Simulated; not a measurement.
# Ir4Cm2, PBE +U: a self-consistent calculation at fixed positions

Program: an electronic-structure code (development build), plane waves with its own PAW datasets. The cell is strained, with displaced atoms. It was generated, and needn't be a real material.

## Input

Lengths are in Å, energies in eV and positions fractional. Keys for the starting density, mixing and convergence are left out.

```yaml
crystal:
  lattice:
    - [-0.011284, 3.756449, 3.796941]
    - [3.665275, 0.067876, 3.717781]
    - [3.77654, 3.788554, -0.043389]
  atoms:
    - { symbol: Ir, position: [0.608124, 0.645513, 0.629515], spin: 1.0 }
    - { symbol: Ir, position: [0.142674, 0.60712, 0.625296], spin: 1.0 }
    - { symbol: Ir, position: [0.607456, 0.627655, 0.127998], spin: 1.0 }
    - { symbol: Ir, position: [0.635425, 0.135405, 0.60806], spin: 1.0 }
    - { symbol: Cm, position: [0.975423, 0.998083, 0.014289], spin: 7.0 }
    - { symbol: Cm, position: [0.253808, 0.263074, 0.251403], spin: 7.0 }
kpoints:
  mp_grid: { grid: [4, 4, 4], shift: [0.0, 0.0, 0.5] }
magnetization:
  spin_polarized: true
scf:
  occupations: { method: cold, width: 0.1149 }
hamiltonian:
  pseudopotentials: { kind: paw }
  xc: pbe
  hubbard:
    projectors: all-electron-ortho-atomic
    sites:
      - { species: Cm, l: f, u_eff: 6.82 }
      - { species: Ir, l: d, u_eff: 3.07 }
basis:
  ecutwfc: 420
```

## Result

- Free energy: -80122.3232 eV per cell, -13353.7205 eV per atom (its zero depends on the PAW datasets)
- Energy extrapolated to zero smearing: -80122.3256 eV per cell
- Valence electrons: 104
- k-points at the start of the run: 32
- Spin: collinear
- Total spin moment of the cell: about 14.1 μB

Electrons near each atom are the smooth valence density's integral over a sphere (radii in Å: Ir 1.40, Cm 1.40). The spheres may overlap, only waves up to 11 Å⁻¹ are summed, and the values aren't ionic charges. The spin moments are the program's own, from other spheres that don't overlap.

| Atom | Electrons | Spin moment, μB |
|---|---|---|
| Ir 1 | 16.32 | -0.09 |
| Ir 2 | 16.31 | -0.08 |
| Ir 3 | 16.31 | -0.08 |
| Ir 4 | 16.36 | -0.07 |
| Cm 5 | 15.48 | 6.93 |
| Cm 6 | 15.49 | 6.91 |

Long-wave Fourier components of the smooth valence density, as its integral over the cell times exp(-iG·r), in electrons:

| h k l | d, Å | Re | Im |
|---|---|---|---|
| 0 0 1 | 4.399 | -6.68 | 3.57 |
| 1 0 0 | 4.348 | -8.45 | 5.14 |
| 1 1 1 | 4.332 | -3.26 | -5.67 |
| 0 1 0 | 4.228 | -6.81 | 5.38 |
| 1 1 0 | 3.777 | 2.32 | 3.13 |
| 1 0 1 | 3.737 | 1.66 | 1.05 |
| 0 1 1 | 3.724 | -0.62 | 0.35 |
| 1 0 -1 | 2.697 | 16.4 | 1.41 |
| 1 1 2 | 2.674 | 16.5 | -0.23 |
| 2 1 1 | 2.670 | 16.1 | 2.10 |
| 0 1 -1 | 2.643 | 16.3 | 1.84 |
| 1 2 1 | 2.610 | 16.0 | 2.92 |
| 1 -1 0 | 2.603 | 15.9 | 6.60 |
| 2 1 0 | 2.294 | 15.7 | 20.9 |

This state isn't known to be the ground state. An open f shell has many self-consistent states, and a run often ends in a higher one.
